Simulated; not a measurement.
# Eu4Yb2Ga6, r2SCAN: a self-consistent calculation at fixed positions

Program: an electronic-structure code (development build), plane waves with its own PAW datasets. The cell is a known structure type with other elements put in, at an estimated volume. It was generated, and needn't be a real material.

## Input

Lengths are in Å, energies in eV and positions fractional. Keys for the starting density, mixing and convergence are left out.

```yaml
crystal:
  lattice:
    - [4.349427, 7.533427, 0.0]
    - [-4.349427, 7.533427, 0.0]
    - [0.0, 0.0, 4.557937]
  atoms:
    - { symbol: Eu, position: [0.5, 0.5, 0.0] }
    - { symbol: Eu, position: [0.5, 0.0, 0.0] }
    - { symbol: Eu, position: [0.0, 0.5, 0.0] }
    - { symbol: Yb, position: [0.3333, 0.3334, 0.5] }
    - { symbol: Yb, position: [0.6666, 0.6667, 0.5] }
    - { symbol: Ga, position: [0.16376, 0.16376, 0.5] }
    - { symbol: Ga, position: [0.83624, 0.32752, 0.5] }
    - { symbol: Ga, position: [0.67248, 0.16376, 0.5] }
    - { symbol: Ga, position: [0.83624, 0.83624, 0.5] }
    - { symbol: Ga, position: [0.16376, 0.67248, 0.5] }
    - { symbol: Ga, position: [0.32752, 0.83624, 0.5] }
    - { symbol: Eu, position: [0.0, 0.0, 0.0] }
kpoints:
  mp_grid: { grid: [3, 3, 4], shift: [0.0, 0.0, 0.5] }
magnetization:
  spin_polarized: false
scf:
  occupations: { method: fermi_dirac }
  lower_state_search: standard
hamiltonian:
  pseudopotentials: { kind: paw }
  xc: r2scan
basis:
  ecutwfc: 500
```

## Result

- Free energy: -85447.2249 eV per cell, -7120.6021 eV per atom (its zero depends on the PAW datasets)
- Energy extrapolated to zero smearing: -85446.8747 eV per cell
- Valence electrons: 194
- k-points at the start of the run: 18 (the crystal's symmetry wasn't imposed)
- Spin: not polarised

Electrons near each atom are the smooth valence density's integral over a sphere (radii in Å: Eu 1.40, Yb 1.40, Ga 1.40). The spheres may overlap, only waves up to 11 Å⁻¹ are summed, and the values aren't ionic charges.

| Atom | Electrons |
|---|---|
| Eu 1 | 14.66 |
| Eu 2 | 14.66 |
| Eu 3 | 14.66 |
| Yb 4 | 22.35 |
| Yb 5 | 22.35 |
| Ga 6 | 12.22 |
| Ga 7 | 12.22 |
| Ga 8 | 12.22 |
| Ga 9 | 12.22 |
| Ga 10 | 12.22 |
| Ga 11 | 12.22 |
| Eu 12 | 14.62 |

Long-wave Fourier components of the smooth valence density, as its integral over the cell times exp(-iG·r), in electrons:

| h k l | d, Å | Re | Im |
|---|---|---|---|
| 0 1 0 | 7.533 | -8.58 | 0.01 |
| 1 0 0 | 7.533 | -8.58 | -0.01 |
| 1 1 0 | 7.533 | -8.56 | 0.00 |
| 0 0 1 | 4.558 | -54.4 | 0.00 |
| 1 -1 0 | 4.349 | 17.6 | 0.02 |
| 1 2 0 | 4.349 | 17.6 | -0.01 |
| 2 1 0 | 4.349 | 17.6 | 0.01 |
| 0 1 1 | 3.900 | 7.04 | -0.01 |
| 0 1 -1 | 3.900 | 7.04 | -0.01 |
| 1 0 1 | 3.900 | 7.04 | 0.01 |
| 1 0 -1 | 3.900 | 7.04 | 0.01 |
| 1 1 1 | 3.900 | 7.03 | 0.00 |
| 1 1 -1 | 3.900 | 7.03 | 0.00 |
| 0 2 0 | 3.767 | -3.45 | 0.01 |

This state isn't known to be the ground state.
